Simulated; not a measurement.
# Si2Fe4O8, PBE +U: a self-consistent calculation at fixed positions

Program: an electronic-structure code (development build), plane waves with its own PAW datasets. The cell is a known structure type with other elements put in, at an estimated volume. It was generated, and needn't be a real material.

## Input

Lengths are in Å, energies in eV and positions fractional. Keys for the starting density, mixing and convergence are left out.

```yaml
crystal:
  lattice:
    - [0.0, 3.953869, 3.953869]
    - [3.953869, 0.0, 3.953869]
    - [3.953869, 3.953869, 0.0]
  atoms:
    - { symbol: Si, position: [0.125, 0.125, 0.125], spin: 0.0 }
    - { symbol: Si, position: [0.875, 0.875, 0.875], spin: 0.0 }
    - { symbol: Fe, position: [0.5, 0.5, 0.5], spin: 4.0 }
    - { symbol: Fe, position: [0.0, 0.5, 0.5], spin: 4.0 }
    - { symbol: Fe, position: [0.5, 0.5, 0.0], spin: 4.0 }
    - { symbol: Fe, position: [0.5, 0.0, 0.5], spin: 4.0 }
    - { symbol: O, position: [0.2416, 0.2416, 0.2416], spin: 0.0 }
    - { symbol: O, position: [0.2248, 0.7584, 0.7584], spin: 0.0 }
    - { symbol: O, position: [0.2416, 0.2416, 0.7752], spin: 0.0 }
    - { symbol: O, position: [0.7584, 0.2248, 0.7584], spin: 0.0 }
    - { symbol: O, position: [0.7752, 0.2416, 0.2416], spin: 0.0 }
    - { symbol: O, position: [0.7584, 0.7584, 0.7584], spin: 0.0 }
    - { symbol: O, position: [0.2416, 0.7752, 0.2416], spin: 0.0 }
    - { symbol: O, position: [0.7584, 0.7584, 0.2248], spin: 0.0 }
kpoints:
  mp_grid: { grid: [4, 4, 4], shift: [0.0, 0.0, 0.0] }
magnetization:
  spin_polarized: true
scf:
  occupations: { method: fermi_dirac }
hamiltonian:
  pseudopotentials: { kind: paw }
  xc: pbe
  hubbard:
    projectors: all-electron-ortho-atomic
    sites: [{ species: Fe, l: d, u: 6.2, j: 1.0 }]
basis:
  ecutwfc: 420
```

## Result

- Free energy: -23729.7119 eV per cell, -1694.9794 eV per atom (its zero depends on the PAW datasets)
- Energy extrapolated to zero smearing: -23729.7119 eV per cell
- Valence electrons: 120
- k-points at the start of the run: 36 (the crystal's symmetry wasn't imposed)
- Spin: collinear, with every site's spin moment under 0.01 μB

Electrons near each atom are the smooth valence density's integral over a sphere (radii in Å: Si 1.40, Fe 1.40, O 0.95). The spheres may overlap, only waves up to 11 Å⁻¹ are summed, and the values aren't ionic charges.

| Atom | Electrons |
|---|---|
| Si 1 | 7.87 |
| Si 2 | 7.87 |
| Fe 3 | 15.99 |
| Fe 4 | 15.99 |
| Fe 5 | 15.99 |
| Fe 6 | 15.99 |
| O 7 | 5.95 |
| O 8 | 5.95 |
| O 9 | 5.95 |
| O 10 | 5.95 |
| O 11 | 5.95 |
| O 12 | 5.95 |
| O 13 | 5.95 |
| O 14 | 5.95 |

Long-wave Fourier components of the smooth valence density, as its integral over the cell times exp(-iG·r), in electrons:

| h k l | d, Å | Re | Im |
|---|---|---|---|
| 0 0 1 | 4.566 | -20.6 | 0.00 |
| 0 1 0 | 4.566 | -20.6 | 0.00 |
| 1 0 0 | 4.566 | -20.6 | 0.00 |
| 1 1 1 | 4.566 | 20.6 | 0.00 |
| 0 1 -1 | 2.796 | 1.94 | 0.00 |
| 1 0 -1 | 2.796 | 1.86 | 0.00 |
| 1 1 2 | 2.796 | -1.86 | 0.00 |
| 1 2 1 | 2.796 | -1.86 | 0.00 |
| 1 -1 0 | 2.796 | 1.86 | 0.00 |
| 2 1 1 | 2.796 | -1.94 | 0.00 |
| 0 1 2 | 2.384 | -21.0 | 0.00 |
| 0 2 1 | 2.384 | -21.0 | 0.00 |
| 1 0 2 | 2.384 | -21.0 | 0.00 |
| 1 1 -1 | 2.384 | 21.0 | 0.00 |

This state isn't known to be the ground state.
